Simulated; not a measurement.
# Hg2In4S8, PBE: a self-consistent calculation at fixed positions

Program: an electronic-structure code (development build), plane waves with its own PAW datasets. The cell is disordered. It was generated, and needn't be a real material.

## Input

Lengths are in Å, energies in eV and positions fractional. Keys for the starting density, mixing and convergence are left out.

```yaml
crystal:
  lattice:
    - [6.383943, 0.064261, -0.247307]
    - [-0.042424, 7.626544, -0.386061]
    - [-0.981729, 0.646859, 6.50287]
  atoms:
    - { symbol: Hg, position: [0.505876, 0.295262, 0.341429] }
    - { symbol: Hg, position: [0.749081, 0.09063, 0.087663] }
    - { symbol: In, position: [0.988728, 0.912204, 0.79248] }
    - { symbol: In, position: [0.077295, 0.171498, 0.435496] }
    - { symbol: In, position: [0.782105, 0.599554, 0.534953] }
    - { symbol: In, position: [0.440134, 0.774156, 0.743405] }
    - { symbol: S, position: [0.309426, 0.440904, 0.650219] }
    - { symbol: S, position: [0.430115, 0.133095, 0.761032] }
    - { symbol: S, position: [0.363415, 0.92968, 0.120429] }
    - { symbol: S, position: [0.075712, 0.55736, 0.95517] }
    - { symbol: S, position: [0.310706, 0.629705, 0.310569] }
    - { symbol: S, position: [0.898977, 0.283214, 0.777586] }
    - { symbol: S, position: [0.811362, 0.733276, 0.131508] }
    - { symbol: S, position: [0.64033, 0.446098, 0.981173] }
kpoints:
  mp_grid: { grid: [3, 3, 3], shift: [0.5, 0.5, 0.0] }
magnetization:
  spin_polarized: false
scf:
  occupations: { method: fermi_dirac }
  lower_state_search: "off"
hamiltonian:
  pseudopotentials: { kind: paw }
  xc: pbe
basis:
  ecutwfc: 420
```

## Result

- Free energy: -57229.1196 eV per cell, -4087.7943 eV per atom (its zero depends on the PAW datasets)
- Energy extrapolated to zero smearing: -57228.9761 eV per cell
- Valence electrons: 140
- k-points at the start of the run: 14
- Spin: not polarised

Electrons near each atom are the smooth valence density's integral over a sphere (radii in Å: Hg 1.40, In 1.40, S 1.32). The spheres may overlap, only waves up to 11 Å⁻¹ are summed, and the values aren't ionic charges.

| Atom | Electrons |
|---|---|
| Hg 1 | 18.52 |
| Hg 2 | 18.59 |
| In 3 | 11.36 |
| In 4 | 11.34 |
| In 5 | 11.31 |
| In 6 | 11.33 |
| S 7 | 5.14 |
| S 8 | 5.17 |
| S 9 | 5.06 |
| S 10 | 5.02 |
| S 11 | 5.05 |
| S 12 | 5.13 |
| S 13 | 5.08 |
| S 14 | 5.06 |

Long-wave Fourier components of the smooth valence density, as the integral over the cell of the density times exp(-iG·r), in electrons:

| h k l | d, Å | Re | Im |
|---|---|---|---|
| 0 1 0 | 7.626 | 6.40 | -12.9 |
| 0 0 1 | 6.485 | -0.06 | -0.05 |
| 1 0 0 | 6.277 | -9.24 | 14.8 |
| 0 1 1 | 5.069 | -3.74 | 8.05 |
| 1 0 -1 | 4.999 | -4.28 | 2.24 |
| 1 1 0 | 4.885 | 14.4 | 10.0 |
| 0 1 -1 | 4.821 | 40.2 | 7.15 |
| 1 -1 0 | 4.809 | 5.29 | -3.18 |
| 1 -1 -1 | 4.233 | -16.3 | 12.0 |
| 1 0 1 | 4.142 | 10.6 | 24.8 |
| 1 1 -1 | 4.131 | -9.25 | 17.9 |
| 0 2 0 | 3.813 | -9.93 | -12.2 |
| 1 1 1 | 3.707 | 26.3 | 12.0 |
| 1 -1 1 | 3.576 | -25.0 | 13.3 |

This state isn't known to be the ground state.
